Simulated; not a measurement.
# F8Se8Hg12, revPBE: a self-consistent calculation at fixed positions

Program: an electronic-structure code (development build), plane waves with its own PAW datasets. The cell is a slab in vacuum. It was generated, and needn't be a real material.

## Input

Lengths are in Å, energies in eV and positions fractional. Keys for the starting density, mixing and convergence are left out.

```yaml
crystal:
  lattice:
    - [7.235209, 0.0, 0.0]
    - [-2.479376, 6.513154, 0.0]
    - [0.0, 0.0, 28.08659208]
  atoms:
    - { symbol: F, position: [0.045602, 0.091322, 0.30263551] }
    - { symbol: F, position: [0.549331, 0.527887, 0.50450412] }
    - { symbol: F, position: [0.760223, 0.189059, 0.38110116] }
    - { symbol: F, position: [0.230743, 0.650025, 0.58455651] }
    - { symbol: F, position: [0.30845, 0.826543, 0.36088931] }
    - { symbol: F, position: [0.767907, 0.271565, 0.57592433] }
    - { symbol: F, position: [0.885176, 0.976469, 0.48840672] }
    - { symbol: F, position: [0.377992, 0.459939, 0.68631758] }
    - { symbol: Se, position: [0.303312, 0.281817, 0.39809584] }
    - { symbol: Se, position: [0.769086, 0.788593, 0.59524962] }
    - { symbol: Se, position: [0.767111, 0.67023, 0.37378604] }
    - { symbol: Se, position: [0.21832, 0.151202, 0.58495484] }
    - { symbol: Se, position: [0.034944, 0.536996, 0.47528073] }
    - { symbol: Se, position: [0.438348, 0.981326, 0.67955831] }
    - { symbol: Se, position: [0.395125, 0.982008, 0.48448443] }
    - { symbol: Se, position: [0.945605, 0.444695, 0.69736449] }
    - { symbol: Hg, position: [0.505411, 0.27439, 0.32347001] }
    - { symbol: Hg, position: [0.92127, 0.662862, 0.52815334] }
    - { symbol: Hg, position: [0.561284, 0.831278, 0.42836331] }
    - { symbol: Hg, position: [0.088209, 0.308928, 0.63959809] }
    - { symbol: Hg, position: [0.045726, 0.379755, 0.32455944] }
    - { symbol: Hg, position: [0.542208, 0.873994, 0.55550053] }
    - { symbol: Hg, position: [0.692251, 0.887155, 0.31166684] }
    - { symbol: Hg, position: [0.138273, 0.278674, 0.52263359] }
    - { symbol: Hg, position: [0.081624, 0.99013, 0.3872584] }
    - { symbol: Hg, position: [0.495916, 0.450771, 0.60561698] }
    - { symbol: Hg, position: [0.625384, 0.243962, 0.46055399] }
    - { symbol: Hg, position: [0.176124, 0.764832, 0.67631227] }
kpoints:
  mp_grid: { grid: [3, 3, 1], shift: [0.0, 0.5, 0.0] }
magnetization:
  spin_polarized: false
scf:
  occupations: { method: fermi_dirac }
  lower_state_search: "off"
hamiltonian:
  pseudopotentials: { kind: paw }
  xc: revpbe
efield:
  axis: 3
  dipole_correction: true
  amplitude: -0.101
basis:
  ecutwfc: 420
```

## Result

- Free energy: -216133.3741 eV per cell, -7719.0491 eV per atom (its zero depends on the PAW datasets)
- Energy extrapolated to zero smearing: -216133.2020 eV per cell
- Valence electrons: 424
- k-points at the start of the run: 5
- Spin: not polarised

Electrons near each atom are the smooth valence density's integral over a sphere (radii in Å: F 0.96, Se 1.40, Hg 1.40). The spheres may overlap, only waves up to 11 Å⁻¹ are summed, and the values aren't ionic charges.

| Atom | Electrons |
|---|---|
| F 1 | 6.67 |
| F 2 | 6.64 |
| F 3 | 6.64 |
| F 4 | 6.65 |
| F 5 | 6.62 |
| F 6 | 6.61 |
| F 7 | 6.64 |
| F 8 | 6.61 |
| Se 9 | 15.43 |
| Se 10 | 15.37 |
| Se 11 | 15.00 |
| Se 12 | 15.79 |
| Se 13 | 15.69 |
| Se 14 | 15.75 |
| Se 15 | 15.67 |
| Se 16 | 15.20 |
| Hg 17 | 18.46 |
| Hg 18 | 19.02 |
| Hg 19 | 18.54 |
| Hg 20 | 18.87 |
| Hg 21 | 18.41 |
| Hg 22 | 18.75 |
| Hg 23 | 18.46 |
| Hg 24 | 18.84 |
| Hg 25 | 18.87 |
| Hg 26 | 18.65 |
| Hg 27 | 18.83 |
| Hg 28 | 19.27 |

Long-wave Fourier components of the smooth valence density, as its integral over the cell times exp(-iG·r), in electrons:

| h k l | d, Å | Re | Im |
|---|---|---|---|
| 0 0 1 | 28.087 | -308 | -4.07 |
| 0 0 2 | 14.043 | 72.1 | 0.66 |
| 0 0 3 | 9.362 | 73.7 | 10.8 |
| 0 0 4 | 7.022 | -50.7 | -22.6 |
| 1 0 0 | 6.762 | -1.27 | -14.9 |
| 1 0 1 | 6.574 | 41.9 | 15.1 |
| 1 0 -1 | 6.574 | -28.7 | -0.98 |
| 0 1 0 | 6.513 | 6.27 | -15.5 |
| 0 1 1 | 6.345 | -22.3 | -23.1 |
| 0 1 -1 | 6.345 | 9.01 | 37.8 |
| 1 0 2 | 6.092 | -46.7 | 2.32 |
| 1 0 -2 | 6.092 | 18.9 | 17.6 |
| 0 1 2 | 5.909 | 19.2 | 41.3 |
| 0 1 -2 | 5.909 | -6.58 | -24.9 |

This state isn't known to be the ground state.
